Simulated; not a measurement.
# GaMn3C, a composed functional +U: a self-consistent calculation at fixed positions

Program: an electronic-structure code (development build), plane waves with its own PAW datasets. The cell matches entry 1008110 of the Crystallography Open Database, at 1.020 times its volume per atom.

## Input

Lengths are in Å, energies in eV and positions fractional. Keys for the starting density, mixing and convergence are left out.

```yaml
crystal:
  lattice:
    - [3.921845, 0.0, 0.0]
    - [0.0, 3.921845, 0.0]
    - [0.0, 0.0, 3.921845]
  atoms:
    - { symbol: Ga, position: [0.0, 0.0, 0.0] }
    - { symbol: Mn, position: [0.0, 0.5, 0.5] }
    - { symbol: Mn, position: [0.5, 0.0, 0.5] }
    - { symbol: Mn, position: [0.5, 0.5, 0.0] }
    - { symbol: C, position: [0.5, 0.5, 0.5] }
kpoints:
  mp_grid: { grid: [5, 5, 5], shift: [0.0, 0.0, 0.0] }
magnetization:
  spin_polarized: false
scf:
  occupations: { method: fermi_dirac, width: 0.0825 }
  lower_state_search: "off"
hamiltonian:
  pseudopotentials: { kind: paw }
  xc: { exchange: r2scan, correlation: pbe }
  hubbard:
    projectors: all-electron-ortho-atomic
    sites: [{ species: Ga, l: d, u_eff: 9.31 }]
basis:
  ecutwfc: 500
```

## Result

- Free energy: -15749.9292 eV per cell, -3149.9858 eV per atom (its zero depends on the PAW datasets)
- Energy extrapolated to zero smearing: -15749.8506 eV per cell
- Valence electrons: 62
- k-points at the start of the run: 10
- Spin: not polarised

Electrons near each atom are the smooth valence density's integral over a sphere (radii in Å: Ga 1.40, Mn 1.40, C 1.06). The spheres may overlap, only waves up to 11 Å⁻¹ are summed, and the values aren't ionic charges.

| Atom | Electrons |
|---|---|
| Ga 1 | 12.09 |
| Mn 2 | 14.93 |
| Mn 3 | 14.93 |
| Mn 4 | 14.93 |
| C 5 | 4.23 |

Eigenvalues of the Hubbard occupation matrices (for one spin):

- Ga 1 3d: 1.00 1.00 1.00 1.00 1.00

Long-wave Fourier components of the smooth valence density, as its integral over the cell times exp(-iG·r), in electrons:

| h k l | d, Å | Re | Im |
|---|---|---|---|
| 0 0 1 | 3.922 | -4.56 | 0.00 |
| 0 1 0 | 3.922 | -4.56 | 0.00 |
| 1 0 0 | 3.922 | -4.56 | 0.00 |
| 0 1 1 | 2.773 | 0.96 | 0.00 |
| 0 1 -1 | 2.773 | 0.96 | 0.00 |
| 1 0 1 | 2.773 | 0.96 | 0.00 |
| 1 0 -1 | 2.773 | 0.96 | 0.00 |
| 1 1 0 | 2.773 | 0.96 | 0.00 |
| 1 -1 0 | 2.773 | 0.96 | 0.00 |
| 1 1 1 | 2.264 | 31.1 | 0.00 |
| 1 1 -1 | 2.264 | 31.1 | 0.00 |
| 1 -1 1 | 2.264 | 31.1 | 0.00 |
| 1 -1 -1 | 2.264 | 31.1 | 0.00 |
| 0 0 2 | 1.961 | 29.9 | 0.00 |

This state isn't known to be the ground state.
